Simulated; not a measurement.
# Cu2P2Na2O10, r2SCAN: a self-consistent calculation at fixed positions

Program: an electronic-structure code (development build), plane waves with its own PAW datasets. The cell is a known structure type with other elements put in, at an estimated volume. It was generated, and needn't be a real material.

## Input

Lengths are in Å, energies in eV and positions fractional. Keys for the starting density, mixing and convergence are left out.

```yaml
crystal:
  lattice:
    - [6.5787746, 0.0, 0.0]
    - [0.0, 8.52804477, 0.0]
    - [-3.05977154, 0.0, 6.49146186]
  atoms:
    - { symbol: Cu, position: [0.7464, 0.2617, 0.0285] }
    - { symbol: Cu, position: [0.2536, 0.7617, 0.9715] }
    - { symbol: P, position: [0.2495, 0.4344, 0.2487] }
    - { symbol: P, position: [0.7505, 0.9344, 0.7513] }
    - { symbol: Na, position: [0.2473, 0.4129, 0.7167] }
    - { symbol: Na, position: [0.7527, 0.9129, 0.2833] }
    - { symbol: O, position: [0.7486, 0.1793, 0.7472] }
    - { symbol: O, position: [0.2514, 0.6793, 0.2528] }
    - { symbol: O, position: [0.8479, 0.0392, 0.1301] }
    - { symbol: O, position: [0.1521, 0.5392, 0.8699] }
    - { symbol: O, position: [0.0612, 0.3282, 0.0919] }
    - { symbol: O, position: [0.9388, 0.8282, 0.9081] }
    - { symbol: O, position: [0.6439, 0.463, 0.8664] }
    - { symbol: O, position: [0.3561, 0.963, 0.1336] }
    - { symbol: O, position: [0.4282, 0.1793, 0.8994] }
    - { symbol: O, position: [0.5718, 0.6793, 0.1006] }
kpoints:
  mp_grid: { grid: [3, 2, 3], shift: [0.5, 0.5, 0.5] }
magnetization:
  spin_polarized: false
scf:
  occupations: { method: fermi_dirac, width: 0.017 }
  lower_state_search: "off"
hamiltonian:
  pseudopotentials: { kind: paw }
  xc: r2scan
basis:
  ecutwfc: 500
```

## Result

- Free energy: -23411.6257 eV per cell, -1463.2266 eV per atom (its zero depends on the PAW datasets)
- Energy extrapolated to zero smearing: -23411.6054 eV per cell
- Valence electrons: 126
- k-points at the start of the run: 5
- Spin: not polarised

Electrons near each atom are the smooth valence density's integral over a sphere (radii in Å: Cu 1.40, P 1.39, Na 1.40, O 0.95). The spheres may overlap, only waves up to 11 Å⁻¹ are summed, and the values aren't ionic charges.

| Atom | Electrons |
|---|---|
| Cu 1 | 18.54 |
| Cu 2 | 18.54 |
| P 3 | 5.08 |
| P 4 | 5.08 |
| Na 5 | 8.73 |
| Na 6 | 8.73 |
| O 7 | 5.36 |
| O 8 | 5.36 |
| O 9 | 5.43 |
| O 10 | 5.43 |
| O 11 | 5.74 |
| O 12 | 5.74 |
| O 13 | 5.27 |
| O 14 | 5.27 |
| O 15 | 5.28 |
| O 16 | 5.28 |

Long-wave Fourier components of the smooth valence density, as its integral over the cell times exp(-iG·r), in electrons:

| h k l | d, Å | Re | Im |
|---|---|---|---|
| 0 0 1 | 6.492 | 65.4 | 0.00 |
| 1 0 0 | 5.951 | -0.98 | 0.00 |
| 1 0 -1 | 5.784 | -4.46 | 0.00 |
| 0 1 1 | 5.165 | 9.89 | -12.3 |
| 0 1 -1 | 5.165 | -9.89 | 12.3 |
| 1 1 0 | 4.880 | 28.8 | 21.1 |
| 1 -1 0 | 4.880 | -28.8 | 21.1 |
| 1 1 -1 | 4.787 | 42.4 | -4.88 |
| 1 -1 -1 | 4.787 | -42.4 | -4.88 |
| 0 2 0 | 4.264 | -21.8 | 13.7 |
| 1 0 1 | 3.675 | 5.78 | 0.00 |
| 0 2 1 | 3.564 | -28.7 | 2.41 |
| 0 2 -1 | 3.564 | -28.7 | 2.41 |
| 1 0 -2 | 3.558 | -6.33 | 0.00 |

This state isn't known to be the ground state.
